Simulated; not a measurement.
# Ni2Mn4O8, PBE +U: a self-consistent calculation at fixed positions

Program: an electronic-structure code (development build), plane waves with its own PAW datasets. The cell is a known structure type with other elements put in, at an estimated volume. It was generated, and needn't be a real material.

## Input

Lengths are in Å, energies in eV and positions fractional. Keys for the starting density, mixing and convergence are left out.

```yaml
crystal:
  lattice:
    - [0.0, 4.15224989, 4.15224989]
    - [4.15224989, 0.0, 4.15224989]
    - [4.15224989, 4.15224989, 0.0]
  atoms:
    - { symbol: Ni, position: [0.0, 0.0, 0.0], spin: 2.0 }
    - { symbol: Ni, position: [0.25, 0.25, 0.25], spin: 2.0 }
    - { symbol: Mn, position: [0.625, 0.625, 0.625], spin: 4.5 }
    - { symbol: Mn, position: [0.125, 0.625, 0.625], spin: 4.5 }
    - { symbol: Mn, position: [0.625, 0.625, 0.125], spin: 4.5 }
    - { symbol: Mn, position: [0.625, 0.125, 0.625], spin: 4.5 }
    - { symbol: O, position: [0.384, 0.384, 0.384] }
    - { symbol: O, position: [0.402, 0.866, 0.866] }
    - { symbol: O, position: [0.384, 0.384, 0.848] }
    - { symbol: O, position: [0.866, 0.402, 0.866] }
    - { symbol: O, position: [0.848, 0.384, 0.384] }
    - { symbol: O, position: [0.866, 0.866, 0.866] }
    - { symbol: O, position: [0.384, 0.848, 0.384] }
    - { symbol: O, position: [0.866, 0.866, 0.402] }
kpoints:
  mp_grid: { grid: [4, 4, 4], shift: [0.0, 0.0, 0.0] }
magnetization:
  spin_polarized: true
scf:
  occupations: { method: fermi_dirac, width: 0.0405 }
hamiltonian:
  pseudopotentials: { kind: paw }
  xc: pbe
  hubbard:
    projectors: atomic
    sites:
      - { species: Mn, l: d, u_eff: 5.11 }
      - { species: Ni, l: d, u_eff: 3.53 }
basis:
  ecutwfc: 420
```

## Result

- Free energy: -31800.0529 eV per cell, -2271.4324 eV per atom (its zero depends on the PAW datasets)
- Energy extrapolated to zero smearing: -31800.0384 eV per cell
- Valence electrons: 144
- k-points at the start of the run: 36 (the crystal's symmetry wasn't imposed)
- Spin: collinear
- Total spin moment of the cell: about 12.0 μB

Electrons near each atom are the smooth valence density's integral over a sphere (radii in Å: Ni 1.38, Mn 1.40, O 0.95). The spheres may overlap, only waves up to 11 Å⁻¹ are summed, and the values aren't ionic charges. The spin moments are the program's own, from other spheres that don't overlap.

| Atom | Electrons | Spin moment, μB |
|---|---|---|
| Ni 1 | 17.93 | -1.51 |
| Ni 2 | 17.93 | -1.51 |
| Mn 3 | 15.01 | 3.60 |
| Mn 4 | 15.01 | 3.60 |
| Mn 5 | 15.02 | 3.65 |
| Mn 6 | 15.01 | 3.60 |
| O 7 | 5.74 | -0.18 |
| O 8 | 5.74 | -0.18 |
| O 9 | 5.74 | -0.17 |
| O 10 | 5.74 | -0.18 |
| O 11 | 5.74 | -0.18 |
| O 12 | 5.74 | -0.18 |
| O 13 | 5.74 | -0.18 |
| O 14 | 5.74 | -0.17 |

Long-wave Fourier components of the smooth valence density, as its integral over the cell times exp(-iG·r), in electrons:

| h k l | d, Å | Re | Im |
|---|---|---|---|
| 0 0 1 | 4.795 | -4.60 | 4.60 |
| 0 1 0 | 4.795 | -4.57 | 4.57 |
| 1 0 0 | 4.795 | -4.57 | 4.57 |
| 1 1 1 | 4.795 | -4.57 | -4.57 |
| 0 1 1 | 4.152 | 0.00 | 0.05 |
| 1 0 1 | 4.152 | 0.00 | 0.05 |
| 1 1 0 | 4.152 | 0.00 | -0.05 |
| 0 1 -1 | 2.936 | 27.1 | 0.00 |
| 1 0 -1 | 2.936 | 27.1 | 0.00 |
| 1 1 2 | 2.936 | 27.1 | 0.00 |
| 1 2 1 | 2.936 | 27.2 | 0.00 |
| 1 -1 0 | 2.936 | 27.2 | 0.00 |
| 2 1 1 | 2.936 | 27.2 | 0.00 |
| 0 1 2 | 2.504 | 24.5 | 24.5 |

This state isn't known to be the ground state.
